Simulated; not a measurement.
# Cl12Ga4, PBE: a self-consistent calculation at fixed positions

Program: an electronic-structure code (development build), plane waves with its own PAW datasets. The cell is a slab in vacuum. It was generated, and needn't be a real material.

## Input

Lengths are in Å, energies in eV and positions fractional. Keys for the starting density, mixing and convergence are left out.

```yaml
crystal:
  lattice:
    - [6.631776, 0.0, 0.0]
    - [3.468099, -5.680388, 0.0]
    - [0.0, 0.0, 26.86112013]
  atoms:
    - { symbol: Cl, position: [0.658457, 0.869148, 0.3549636] }
    - { symbol: Cl, position: [0.323597, 0.613736, 0.56534907] }
    - { symbol: Cl, position: [0.167813, 0.891023, 0.34326511] }
    - { symbol: Cl, position: [0.864908, 0.614216, 0.56382602] }
    - { symbol: Cl, position: [0.156104, 0.424275, 0.38259724] }
    - { symbol: Cl, position: [0.865145, 0.101952, 0.59428301] }
    - { symbol: Cl, position: [0.656043, 0.386872, 0.3164425] }
    - { symbol: Cl, position: [0.35557, 0.100987, 0.52394027] }
    - { symbol: Cl, position: [0.920785, 0.946696, 0.46893206] }
    - { symbol: Cl, position: [0.621772, 0.622536, 0.6835575] }
    - { symbol: Cl, position: [0.572163, 0.561124, 0.44586346] }
    - { symbol: Cl, position: [0.28457, 0.271424, 0.661625] }
    - { symbol: Ga, position: [0.263413, 0.171385, 0.32951306] }
    - { symbol: Ga, position: [0.953097, 0.86362, 0.54300652] }
    - { symbol: Ga, position: [0.515788, 0.664267, 0.37148867] }
    - { symbol: Ga, position: [0.219802, 0.350629, 0.58161508] }
kpoints:
  mp_grid: { grid: [3, 3, 1], shift: [0.5, 0.0, 0.0] }
magnetization:
  spin_polarized: false
scf:
  occupations: { method: fermi_dirac }
  lower_state_search: "off"
hamiltonian:
  pseudopotentials: { kind: paw }
  xc: pbe
efield:
  axis: 3
  dipole_correction: true
basis:
  ecutwfc: 420
```

## Result

- Free energy: -28097.3650 eV per cell, -1756.0853 eV per atom (its zero depends on the PAW datasets)
- Energy extrapolated to zero smearing: -28097.1773 eV per cell
- Valence electrons: 136
- k-points at the start of the run: 5
- Spin: not polarised

Electrons near each atom are the smooth valence density's integral over a sphere (radii in Å: Cl 1.28, Ga 1.40). The spheres may overlap, only waves up to 11 Å⁻¹ are summed, and the values aren't ionic charges.

| Atom | Electrons |
|---|---|
| Cl 1 | 6.34 |
| Cl 2 | 6.33 |
| Cl 3 | 6.32 |
| Cl 4 | 6.42 |
| Cl 5 | 6.30 |
| Cl 6 | 6.42 |
| Cl 7 | 6.26 |
| Cl 8 | 6.28 |
| Cl 9 | 6.32 |
| Cl 10 | 5.89 |
| Cl 11 | 6.27 |
| Cl 12 | 6.14 |
| Ga 13 | 12.21 |
| Ga 14 | 13.20 |
| Ga 15 | 12.92 |
| Ga 16 | 12.62 |

Long-wave Fourier components of the smooth valence density, as its integral over the cell times exp(-iG·r), in electrons:

| h k l | d, Å | Re | Im |
|---|---|---|---|
| 0 0 1 | 26.861 | -100 | -14.1 |
| 0 0 2 | 13.431 | 24.0 | 8.17 |
| 0 0 3 | 8.954 | 29.7 | 17.6 |
| 0 0 4 | 6.715 | -31.1 | -43.0 |
| 1 1 0 | 5.794 | -8.61 | -2.13 |
| 0 1 0 | 5.680 | -5.10 | 3.59 |
| 1 1 1 | 5.663 | -10.5 | -9.59 |
| 1 1 -1 | 5.663 | 19.5 | -1.43 |
| 1 0 0 | 5.660 | -3.66 | -15.5 |
| 0 1 1 | 5.558 | 5.33 | -11.3 |
| 0 1 -1 | 5.558 | -1.15 | -1.58 |
| 1 0 1 | 5.539 | -5.74 | 22.2 |
| 1 0 -1 | 5.539 | -0.79 | -1.36 |
| 0 0 5 | 5.372 | 3.63 | 47.7 |

This state isn't known to be the ground state.
